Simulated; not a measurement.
# Ca4Si4Mg4, PBE: a self-consistent calculation at fixed positions

Program: an electronic-structure code (development build), plane waves with its own PAW datasets. The cell is disordered. It was generated, and needn't be a real material.

## Input

Lengths are in Å, energies in eV and positions fractional. Keys for the starting density, mixing and convergence are left out.

```yaml
crystal:
  lattice:
    - [6.21314, -0.62855, 0.553574]
    - [-0.635422, 7.422051, -0.812796]
    - [-0.498626, -0.227668, 6.628038]
  atoms:
    - { symbol: Ca, position: [0.393193, 0.996689, 0.58161] }
    - { symbol: Ca, position: [0.218444, 0.445987, 0.567089] }
    - { symbol: Ca, position: [0.733194, 0.513234, 0.756688] }
    - { symbol: Ca, position: [0.112739, 0.405239, 0.061035] }
    - { symbol: Si, position: [0.474942, 0.680956, 0.298364] }
    - { symbol: Si, position: [0.12957, 0.100274, 0.285961] }
    - { symbol: Si, position: [0.010992, 0.870584, 0.903444] }
    - { symbol: Si, position: [0.409771, 0.141392, 0.013832] }
    - { symbol: Mg, position: [0.880702, 0.123005, 0.703064] }
    - { symbol: Mg, position: [0.394087, 0.754567, 0.923026] }
    - { symbol: Mg, position: [0.708856, 0.997585, 0.19389] }
    - { symbol: Mg, position: [0.669111, 0.386297, 0.288285] }
kpoints:
  mp_grid: { grid: [3, 3, 3], shift: [0.5, 0.0, 0.0] }
magnetization:
  spin_polarized: false
scf:
  occupations: { method: fermi_dirac }
  lower_state_search: "off"
hamiltonian:
  pseudopotentials: { kind: paw }
  xc: pbe
basis:
  ecutwfc: 420
```

## Result

- Free energy: -17504.1228 eV per cell, -1458.6769 eV per atom (its zero depends on the PAW datasets)
- Energy extrapolated to zero smearing: -17504.0103 eV per cell
- Valence electrons: 96
- k-points at the start of the run: 14
- Spin: not polarised

Electrons near each atom are the smooth valence density's integral over a sphere (radii in Å: Ca 1.40, Si 1.40, Mg 1.40). The spheres may overlap, only waves up to 11 Å⁻¹ are summed, and the values aren't ionic charges.

| Atom | Electrons |
|---|---|
| Ca 1 | 8.52 |
| Ca 2 | 8.53 |
| Ca 3 | 8.46 |
| Ca 4 | 8.54 |
| Si 5 | 3.14 |
| Si 6 | 3.19 |
| Si 7 | 3.04 |
| Si 8 | 3.20 |
| Mg 9 | 8.91 |
| Mg 10 | 9.04 |
| Mg 11 | 9.00 |
| Mg 12 | 8.94 |

Long-wave Fourier components of the smooth valence density, as the integral over the cell of the density times exp(-iG·r), in electrons:

| h k l | d, Å | Re | Im |
|---|---|---|---|
| 0 1 0 | 7.285 | -0.77 | -9.12 |
| 0 0 1 | 6.589 | 3.46 | 3.97 |
| 1 0 0 | 6.151 | -7.08 | 1.94 |
| 0 1 -1 | 5.252 | 4.87 | 8.51 |
| 1 -1 0 | 5.221 | -9.85 | 15.6 |
| 0 1 1 | 4.589 | -5.64 | 7.61 |
| 1 0 -1 | 4.517 | -3.81 | -5.35 |
| 1 0 1 | 4.476 | 7.39 | 6.13 |
| 1 1 0 | 4.309 | 3.41 | -8.31 |
| 1 -1 1 | 4.281 | -2.22 | 6.28 |
| 1 -1 -1 | 3.926 | -2.28 | 7.89 |
| 1 1 -1 | 3.758 | -10.7 | -3.67 |
| 0 2 0 | 3.643 | 20.1 | 7.00 |
| 1 1 1 | 3.472 | 10.2 | 1.88 |

This state isn't known to be the ground state.
